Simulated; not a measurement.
# B8Ge4Ca2, a composed functional: a self-consistent calculation at fixed positions

Program: an electronic-structure code (development build), plane waves with its own PAW datasets. The cell is a known structure type with other elements put in, at an estimated volume, with no exact symmetry. It was generated, and needn't be a real material.

## Input

Lengths are in Å, energies in eV and positions fractional. Keys for the starting density, mixing and convergence are left out.

```yaml
crystal:
  lattice:
    - [5.4971563, -0.02203338, -0.017606]
    - [-0.01492211, 3.7352254, 0.00777005]
    - [-1.39704119, 0.0197973, 6.83939418]
  atoms:
    - { symbol: B, position: [0.642242, 0.244846, 0.083685] }
    - { symbol: B, position: [0.345244, 0.72818, 0.917398] }
    - { symbol: B, position: [0.132111, 0.264542, 0.048053] }
    - { symbol: B, position: [0.879641, 0.737778, 0.93291] }
    - { symbol: Ge, position: [0.334072, 0.237921, 0.907494] }
    - { symbol: Ge, position: [0.646577, 0.72605, 0.115153] }
    - { symbol: Ca, position: [0.753692, 0.235462, 0.42794] }
    - { symbol: Ca, position: [0.266581, 0.754773, 0.569344] }
    - { symbol: B, position: [0.558091, 0.258625, 0.702253] }
    - { symbol: B, position: [0.471429, 0.751577, 0.309047] }
    - { symbol: B, position: [0.040557, 0.218413, 0.697599] }
    - { symbol: B, position: [0.953383, 0.743477, 0.295131] }
    - { symbol: Ge, position: [0.844648, 0.261196, 0.868398] }
    - { symbol: Ge, position: [0.157142, 0.719457, 0.119528] }
kpoints:
  mp_grid: { grid: [4, 5, 3], shift: [0.5, 0.5, 0.0] }
magnetization:
  spin_polarized: false
scf:
  occupations: { method: fermi_dirac, width: 0.0418 }
  lower_state_search: "off"
hamiltonian:
  pseudopotentials: { kind: paw }
  xc: { exchange: rpw86, correlation: lda }
basis:
  ecutwfc: 420
```

## Result

- Free energy: -22420.8006 eV per cell, -1601.4858 eV per atom (its zero depends on the PAW datasets)
- Energy extrapolated to zero smearing: -22420.7866 eV per cell
- Valence electrons: 100
- k-points at the start of the run: 30
- Spin: not polarised

Electrons near each atom are the smooth valence density's integral over a sphere (radii in Å: B 1.15, Ge 1.40, Ca 1.40). The spheres may overlap, only waves up to 11 Å⁻¹ are summed, and the values aren't ionic charges.

| Atom | Electrons |
|---|---|
| B 1 | 3.67 |
| B 2 | 3.74 |
| B 3 | 4.23 |
| B 4 | 3.66 |
| Ge 5 | 15.31 |
| Ge 6 | 15.07 |
| Ca 7 | 9.14 |
| Ca 8 | 9.05 |
| B 9 | 3.16 |
| B 10 | 3.21 |
| B 11 | 3.32 |
| B 12 | 3.30 |
| Ge 13 | 15.21 |
| Ge 14 | 15.12 |

Long-wave Fourier components of the smooth valence density, as its integral over the cell times exp(-iG·r), in electrons:

| h k l | d, Å | Re | Im |
|---|---|---|---|
| 0 0 1 | 6.835 | 28.6 | -0.62 |
| 1 0 0 | 5.382 | -0.13 | -0.61 |
| 1 0 -1 | 4.721 | -5.03 | -4.25 |
| 1 0 1 | 3.864 | 4.81 | -0.56 |
| 0 1 0 | 3.735 | -3.11 | -0.23 |
| 0 0 2 | 3.417 | 12.3 | -0.30 |
| 0 1 1 | 3.283 | 21.2 | 1.46 |
| 0 1 -1 | 3.272 | -28.3 | -2.96 |
| 1 0 -2 | 3.194 | 6.81 | -6.59 |
| 1 -1 0 | 3.079 | -12.6 | 1.41 |
| 1 1 0 | 3.059 | 11.1 | -2.17 |
| 1 -1 -1 | 2.942 | 10.7 | -0.50 |
| 1 1 -1 | 2.916 | -15.1 | -1.13 |
| 2 0 -1 | 2.698 | 18.8 | -0.56 |

This state isn't known to be the ground state.
